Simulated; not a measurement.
# Hf3CuSi4, a composed functional: a self-consistent calculation at fixed positions

Program: an electronic-structure code (development build), plane waves with its own PAW datasets. The cell is a crystal's, with a point defect. It was generated, and needn't be a real material.

## Input

Lengths are in Å, energies in eV and positions fractional. Keys for the starting density, mixing and convergence are left out.

```yaml
crystal:
  lattice:
    - [-0.042578, 3.782552, 0.106354]
    - [5.044979, -1.946316, 0.02896]
    - [-2.128528, 1.6821, -8.303994]
  atoms:
    - { symbol: Hf, position: [0.86212, 0.167463, 0.377329] }
    - { symbol: Hf, position: [0.752644, 0.347452, 0.841637] }
    - { symbol: Hf, position: [0.266861, 0.663833, 0.156505] }
    - { symbol: Cu, position: [0.985365, 0.985812, 0.003093] }
    - { symbol: Si, position: [0.384884, 0.383922, 0.609424] }
    - { symbol: Si, position: [0.626883, 0.611266, 0.38274] }
    - { symbol: Si, position: [0.443483, 0.76724, 0.846682] }
    - { symbol: Si, position: [0.560302, 0.218725, 0.14521] }
kpoints:
  mp_grid: { grid: [5, 4, 2], shift: [0.5, 0.0, 0.0] }
magnetization:
  spin_polarized: false
scf:
  occupations: { method: fermi_dirac, width: 0.0322 }
  lower_state_search: "off"
hamiltonian:
  pseudopotentials: { kind: paw }
  xc:
    exchange: { pbe: { weight: 1.0, kappa: 0.92, mu: 0.2118 } }
    correlation: pbe
basis:
  ecutwfc: 420
```

## Result

- Free energy: -56307.2295 eV per cell, -7038.4037 eV per atom (its zero depends on the PAW datasets)
- Energy extrapolated to zero smearing: -56307.2191 eV per cell
- Valence electrons: 113
- k-points at the start of the run: 22
- Spin: not polarised

Electrons near each atom are the smooth valence density's integral over a sphere (radii in Å: Hf 1.40, Cu 1.40, Si 1.40). The spheres may overlap, only waves up to 11 Å⁻¹ are summed, and the values aren't ionic charges.

| Atom | Electrons |
|---|---|
| Hf 1 | 23.95 |
| Hf 2 | 23.86 |
| Hf 3 | 23.93 |
| Cu 4 | 18.85 |
| Si 5 | 3.46 |
| Si 6 | 3.43 |
| Si 7 | 3.49 |
| Si 8 | 3.69 |

Long-wave Fourier components of the smooth valence density, as its integral over the cell times exp(-iG·r), in electrons:

| h k l | d, Å | Re | Im |
|---|---|---|---|
| 0 0 1 | 8.312 | 26.4 | -17.2 |
| 0 1 0 | 4.849 | 0.96 | -16.5 |
| 0 1 -1 | 4.765 | -16.1 | 24.7 |
| 0 0 2 | 4.156 | -0.05 | 19.7 |
| 0 1 1 | 3.780 | 13.7 | 6.14 |
| 0 1 -2 | 3.664 | -17.7 | -7.20 |
| 1 -1 1 | 3.515 | 28.7 | -8.30 |
| 1 0 0 | 3.508 | 20.9 | 16.1 |
| 1 -1 0 | 3.454 | -20.2 | 18.4 |
| 1 0 1 | 3.309 | -13.2 | -15.4 |
| 1 0 -1 | 3.160 | 24.0 | -1.96 |
| 1 -1 2 | 3.057 | 26.9 | -6.46 |
| 1 -1 -1 | 2.940 | -25.2 | -14.2 |
| 0 1 2 | 2.813 | 58.3 | 7.39 |

This state isn't known to be the ground state.
